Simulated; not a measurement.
# B2La2Ru2Ni2, r2SCAN: a self-consistent calculation at fixed positions

Program: an electronic-structure code (development build), plane waves with its own PAW datasets. The cell is a known structure type with other elements put in, at an estimated volume. It was generated, and needn't be a real material.

## Input

Lengths are in Å, energies in eV and positions fractional. Keys for the starting density, mixing and convergence are left out.

```yaml
crystal:
  lattice:
    - [3.860221, 0.0, 0.0]
    - [0.0, 3.860221, 0.0]
    - [0.0, 0.0, 7.906725]
  atoms:
    - { symbol: B, position: [0.75, 0.75, 0.44] }
    - { symbol: B, position: [0.25, 0.25, 0.56] }
    - { symbol: La, position: [0.25, 0.25, 0.17] }
    - { symbol: La, position: [0.75, 0.75, 0.83] }
    - { symbol: Ru, position: [0.75, 0.75, 0.18] }
    - { symbol: Ru, position: [0.25, 0.25, 0.82] }
    - { symbol: Ni, position: [0.75, 0.25, 0.5] }
    - { symbol: Ni, position: [0.25, 0.75, 0.5] }
kpoints:
  mp_grid: { grid: [5, 5, 3], shift: [0.5, 0.5, 0.5] }
magnetization:
  spin_polarized: false
scf:
  occupations: { method: fermi_dirac, width: 0.0153 }
  lower_state_search: "off"
hamiltonian:
  pseudopotentials: { kind: paw }
  xc: r2scan
basis:
  ecutwfc: 500
```

## Result

- Free energy: -36314.3074 eV per cell, -4539.2884 eV per atom (its zero depends on the PAW datasets)
- Energy extrapolated to zero smearing: -36314.3007 eV per cell
- Valence electrons: 96
- k-points at the start of the run: 12
- Spin: not polarised

Electrons near each atom are the smooth valence density's integral over a sphere (radii in Å: B 1.15, La 1.40, Ru 1.40, Ni 1.38). The spheres may overlap, only waves up to 11 Å⁻¹ are summed, and the values aren't ionic charges.

| Atom | Electrons |
|---|---|
| B 1 | 3.18 |
| B 2 | 3.18 |
| La 3 | 8.58 |
| La 4 | 8.58 |
| Ru 5 | 15.62 |
| Ru 6 | 15.62 |
| Ni 7 | 18.30 |
| Ni 8 | 18.30 |

Long-wave Fourier components of the smooth valence density, as its integral over the cell times exp(-iG·r), in electrons:

| h k l | d, Å | Re | Im |
|---|---|---|---|
| 0 0 1 | 7.907 | -17.8 | 0.00 |
| 0 0 2 | 3.953 | 11.5 | 0.00 |
| 0 1 1 | 3.469 | 12.3 | 0.00 |
| 0 1 -1 | 3.469 | -12.3 | 0.00 |
| 1 0 1 | 3.469 | 12.3 | 0.00 |
| 1 0 -1 | 3.469 | -12.3 | 0.00 |
| 0 1 2 | 2.762 | 6.39 | 0.00 |
| 0 1 -2 | 2.762 | -6.39 | 0.00 |
| 1 0 2 | 2.762 | 6.39 | 0.00 |
| 1 0 -2 | 2.762 | -6.39 | 0.00 |
| 1 1 0 | 2.730 | -0.79 | 0.00 |
| 1 -1 0 | 2.730 | 0.79 | 0.00 |
| 0 0 3 | 2.636 | -49.3 | 0.00 |
| 1 1 1 | 2.580 | -33.1 | 0.00 |

This state isn't known to be the ground state.
